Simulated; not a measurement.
# Rb2PdSe6, a composed functional: a self-consistent calculation at fixed positions

Program: an electronic-structure code (development build), plane waves with its own PAW datasets. The cell is a known structure type with other elements put in, at an estimated volume. It was generated, and needn't be a real material.

## Input

Lengths are in Å, energies in eV and positions fractional. Keys for the starting density, mixing and convergence are left out.

```yaml
crystal:
  lattice:
    - [0.0, 4.92635788, 4.92635788]
    - [4.92635788, 0.0, 4.92635788]
    - [4.92635788, 4.92635788, 0.0]
  atoms:
    - { symbol: Rb, position: [0.25, 0.25, 0.25] }
    - { symbol: Rb, position: [0.75, 0.75, 0.75] }
    - { symbol: Pd, position: [0.0, 0.0, 0.0] }
    - { symbol: Se, position: [0.76, 0.24, 0.24] }
    - { symbol: Se, position: [0.24, 0.76, 0.24] }
    - { symbol: Se, position: [0.24, 0.76, 0.76] }
    - { symbol: Se, position: [0.76, 0.24, 0.76] }
    - { symbol: Se, position: [0.24, 0.24, 0.76] }
    - { symbol: Se, position: [0.76, 0.76, 0.24] }
kpoints:
  mp_grid: { grid: [3, 3, 3], shift: [0.0, 0.0, 0.0] }
magnetization:
  spin_polarized: false
scf:
  occupations: { method: methfessel_paxton, width: 0.018 }
  lower_state_search: "off"
hamiltonian:
  pseudopotentials: { kind: paw }
  xc:
    exchange: { pbe: { weight: 1.0, kappa: 1.088, mu: 0.1542 } }
    correlation: lyp
basis:
  ecutwfc: 420
```

## Result

- Free energy: -45999.7410 eV per cell, -5111.0823 eV per atom (its zero depends on the PAW datasets)
- Energy extrapolated to zero smearing: -45999.7403 eV per cell
- Valence electrons: 132
- k-points at the start of the run: 4
- Spin: not polarised

Electrons near each atom are the smooth valence density's integral over a sphere (radii in Å: Rb 1.40, Pd 1.40, Se 1.40). The spheres may overlap, only waves up to 11 Å⁻¹ are summed, and the values aren't ionic charges.

| Atom | Electrons |
|---|---|
| Rb 1 | 7.43 |
| Rb 2 | 7.43 |
| Pd 3 | 17.91 |
| Se 4 | 14.86 |
| Se 5 | 14.86 |
| Se 6 | 14.86 |
| Se 7 | 14.86 |
| Se 8 | 14.86 |
| Se 9 | 14.86 |

Long-wave Fourier components of the smooth valence density, as its integral over the cell times exp(-iG·r), in electrons:

| h k l | d, Å | Re | Im |
|---|---|---|---|
| 0 0 1 | 5.689 | 21.0 | 0.00 |
| 0 1 0 | 5.689 | 21.0 | 0.00 |
| 1 0 0 | 5.689 | 21.0 | 0.00 |
| 1 1 1 | 5.689 | 21.0 | 0.00 |
| 0 1 1 | 4.926 | 29.4 | 0.00 |
| 1 0 1 | 4.926 | 29.4 | 0.00 |
| 1 1 0 | 4.926 | 29.4 | 0.00 |
| 0 1 -1 | 3.483 | -0.76 | 0.00 |
| 1 0 -1 | 3.483 | -0.76 | 0.00 |
| 1 1 2 | 3.483 | -0.76 | 0.00 |
| 1 2 1 | 3.483 | -0.76 | 0.00 |
| 1 -1 0 | 3.483 | -0.76 | 0.00 |
| 2 1 1 | 3.483 | -0.76 | 0.00 |
| 0 1 2 | 2.971 | 10.2 | 0.00 |

This state isn't known to be the ground state.
